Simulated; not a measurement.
# Te2Ho2, PBE: a self-consistent calculation at fixed positions

Program: an electronic-structure code (development build), plane waves with its own PAW datasets. The cell matches entry 1539383 of the Crystallography Open Database, at 0.997 times its volume per atom.

## Input

Lengths are in Å, energies in eV and positions fractional. Keys for the starting density, mixing and convergence are left out.

```yaml
crystal:
  lattice:
    - [0.0, 3.04144751, 3.04144751]
    - [6.08289503, 0.0, 6.08289503]
    - [3.04144751, 3.04144751, 0.0]
  atoms:
    - { symbol: Te, position: [0.5, 0.25, 0.5], spin: 0.0 }
    - { symbol: Te, position: [0.5, 0.75, 0.5], spin: 0.0 }
    - { symbol: Ho, position: [0.0, 0.0, 0.0], spin: 4.0 }
    - { symbol: Ho, position: [0.0, 0.5, 0.0], spin: -4.0 }
kpoints:
  mp_grid: { grid: [5, 3, 5], shift: [0.5, 0.0, 0.5] }
magnetization:
  spin_polarized: true
scf:
  occupations: { method: methfessel_paxton, width: 0.2427 }
hamiltonian:
  pseudopotentials: { kind: paw }
  xc: pbe
basis:
  ecutwfc: 420
```

## Result

- Free energy: -36604.4869 eV per cell, -9151.1217 eV per atom (its zero depends on the PAW datasets)
- Energy extrapolated to zero smearing: -36604.4911 eV per cell
- Valence electrons: 74
- k-points at the start of the run: 38 (the crystal's symmetry wasn't imposed)
- Spin: collinear
- Total spin moment of the cell: about 0.0 μB

Electrons near each atom are the smooth valence density's integral over a sphere (radii in Å: Te 1.40, Ho 1.40). The spheres may overlap, only waves up to 11 Å⁻¹ are summed, and the values aren't ionic charges. The spin moments are the program's own, from other spheres that don't overlap.

| Atom | Electrons | Spin moment, μB |
|---|---|---|
| Te 1 | 14.33 | 0.00 |
| Te 2 | 14.33 | 0.00 |
| Ho 3 | 18.96 | 3.37 |
| Ho 4 | 18.96 | -3.37 |

Long-wave Fourier components of the smooth valence density, as its integral over the cell times exp(-iG·r), in electrons:

| h k l | d, Å | Re | Im |
|---|---|---|---|
| 0 2 0 | 3.512 | 8.47 | 0.00 |
| 1 2 1 | 3.512 | 8.46 | 0.00 |
| 0 0 1 | 3.512 | 8.47 | 0.00 |
| 1 0 0 | 3.512 | 8.47 | 0.00 |
| 1 2 0 | 3.041 | 46.4 | 0.00 |
| 0 2 1 | 3.041 | 46.4 | 0.00 |
| 1 0 1 | 3.041 | 46.4 | 0.00 |
| 1 4 1 | 2.151 | 33.6 | 0.00 |
| 0 2 -1 | 2.151 | 33.6 | 0.00 |
| 1 -2 0 | 2.151 | 33.6 | 0.00 |
| 1 2 2 | 2.151 | 33.6 | 0.00 |
| 2 2 1 | 2.151 | 33.6 | 0.00 |
| 1 0 -1 | 2.151 | 33.6 | 0.00 |
| 1 4 0 | 1.834 | 6.41 | 0.00 |

This state isn't known to be the ground state. An open f shell has many self-consistent states, and a run often ends in a higher one.
